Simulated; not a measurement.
# Cr4Sb4Mo, r2SCAN: a self-consistent calculation at fixed positions

Program: an electronic-structure code (development build), plane waves with its own PAW datasets. The cell is a crystal's, with a point defect. It was generated, and needn't be a real material.

## Input

Lengths are in Å, energies in eV and positions fractional. Keys for the starting density, mixing and convergence are left out.

```yaml
crystal:
  lattice:
    - [2.151444, 3.723154, -5.687625]
    - [-2.145185, 3.719479, -4.0e-05]
    - [2.141637, 3.717369, 5.680139]
  atoms:
    - { symbol: Cr, position: [0.002038, 0.995075, 0.002071] }
    - { symbol: Cr, position: [0.498432, 0.004397, 0.502324] }
    - { symbol: Cr, position: [0.250652, 0.994773, 0.752643] }
    - { symbol: Cr, position: [0.759113, 0.996855, 0.250451] }
    - { symbol: Sb, position: [0.037974, 0.342112, 0.28925] }
    - { symbol: Sb, position: [0.541243, 0.333117, 0.789112] }
    - { symbol: Sb, position: [0.454787, 0.672997, 0.207612] }
    - { symbol: Sb, position: [0.958531, 0.664645, 0.708997] }
    - { symbol: Mo, position: [0.692319, 0.650576, 0.049024] }
kpoints:
  mp_grid: { grid: [3, 5, 3], shift: [0.0, 0.0, 0.0] }
magnetization:
  spin_polarized: false
scf:
  occupations: { method: fermi_dirac }
  lower_state_search: "off"
hamiltonian:
  pseudopotentials: { kind: paw }
  xc: r2scan
basis:
  ecutwfc: 500
```

## Result

- Free energy: -44486.6074 eV per cell, -4942.9564 eV per atom (its zero depends on the PAW datasets)
- Energy extrapolated to zero smearing: -44486.3911 eV per cell
- Valence electrons: 130
- k-points at the start of the run: 23
- Spin: not polarised

Electrons near each atom are the smooth valence density's integral over a sphere (radii in Å: Cr 1.40, Sb 1.40, Mo 1.40). The spheres may overlap, only waves up to 11 Å⁻¹ are summed, and the values aren't ionic charges.

| Atom | Electrons |
|---|---|
| Cr 1 | 13.17 |
| Cr 2 | 13.09 |
| Cr 3 | 13.15 |
| Cr 4 | 13.50 |
| Sb 5 | 13.49 |
| Sb 6 | 13.28 |
| Sb 7 | 13.47 |
| Sb 8 | 13.12 |
| Mo 9 | 13.49 |

Long-wave Fourier components of the smooth valence density, as its integral over the cell times exp(-iG·r), in electrons:

| h k l | d, Å | Re | Im |
|---|---|---|---|
| 1 0 0 | 6.229 | -3.45 | 10.9 |
| 0 0 1 | 6.217 | 11.7 | -3.63 |
| 1 0 -1 | 5.684 | -6.97 | 9.95 |
| 1 1 0 | 4.017 | -5.20 | -7.83 |
| 0 1 1 | 4.017 | -2.23 | 10.2 |
| 1 1 1 | 3.720 | 14.2 | -6.47 |
| 1 0 1 | 3.718 | 21.5 | 7.88 |
| 0 1 0 | 3.717 | 15.9 | 8.68 |
| 2 0 -1 | 3.379 | -6.33 | -7.95 |
| 1 0 -2 | 3.373 | -8.12 | 4.35 |
| 2 0 0 | 3.114 | 25.6 | -3.46 |
| 2 1 0 | 3.114 | -23.8 | -1.21 |
| 1 -1 -1 | 3.112 | -23.5 | 0.80 |
| 0 1 2 | 3.111 | 31.4 | 7.30 |

This state isn't known to be the ground state.
